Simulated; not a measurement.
# Se2CrCu, a composed functional: a self-consistent calculation at fixed positions

Program: an electronic-structure code (development build), plane waves with its own PAW datasets. The cell is a known structure type with other elements put in, then strained and with its atoms displaced. It was generated, and needn't be a real material.

## Input

Lengths are in Å, energies in eV and positions fractional. Keys for the starting density, mixing and convergence are left out.

```yaml
crystal:
  lattice:
    - [1.872959, 3.13704, 0.050824]
    - [-1.798298, 3.093935, 0.040829]
    - [-1.805182, 1.112256, 6.464899]
  atoms:
    - { symbol: Se, position: [0.231614, 0.546841, 0.785997] }
    - { symbol: Cr, position: [0.840872, 0.271076, 0.558519] }
    - { symbol: Se, position: [0.157571, 0.657083, 0.40899] }
    - { symbol: Cu, position: [0.980538, 0.026384, 0.983271] }
kpoints:
  mp_grid: { grid: [6, 6, 3], shift: [0.5, 0.5, 0.5] }
magnetization:
  spin_polarized: false
scf:
  occupations: { method: fermi_dirac }
  lower_state_search: "off"
hamiltonian:
  pseudopotentials: { kind: paw }
  xc:
    exchange: { pbe: { weight: 1.0, kappa: 0.844, mu: 0.2059 } }
    correlation: pbe
basis:
  ecutwfc: 420
```

## Result

- Free energy: -20917.3374 eV per cell, -5229.3343 eV per atom (its zero depends on the PAW datasets)
- Energy extrapolated to zero smearing: -20917.2701 eV per cell
- Valence electrons: 65
- k-points at the start of the run: 54
- Spin: not polarised

Electrons near each atom are the smooth valence density's integral over a sphere (radii in Å: Se 1.40, Cr 1.40, Cu 1.40). The spheres may overlap, only waves up to 11 Å⁻¹ are summed, and the values aren't ionic charges.

| Atom | Electrons |
|---|---|
| Se 1 | 15.39 |
| Cr 2 | 13.90 |
| Se 3 | 15.45 |
| Cu 4 | 18.49 |

Long-wave Fourier components of the smooth valence density, as its integral over the cell times exp(-iG·r), in electrons:

| h k l | d, Å | Re | Im |
|---|---|---|---|
| 0 0 1 | 6.452 | -3.09 | 12.6 |
| 0 0 2 | 3.226 | 16.5 | 11.9 |
| 1 0 0 | 3.163 | 27.5 | -10.5 |
| 0 1 1 | 3.095 | 23.9 | -6.46 |
| 1 1 0 | 3.060 | 28.3 | 14.1 |
| 1 0 -1 | 3.017 | 2.29 | -1.80 |
| 1 1 1 | 2.990 | 1.82 | 2.76 |
| 0 1 0 | 2.969 | -3.22 | 0.46 |
| 1 0 1 | 2.691 | 7.22 | 0.97 |
| 0 1 2 | 2.641 | 4.58 | -13.2 |
| 1 1 -1 | 2.584 | 7.05 | -4.26 |
| 1 1 2 | 2.462 | 2.18 | -6.43 |
| 1 0 -2 | 2.441 | 1.74 | 6.68 |
| 0 1 -1 | 2.422 | 11.4 | 4.20 |

This state isn't known to be the ground state.
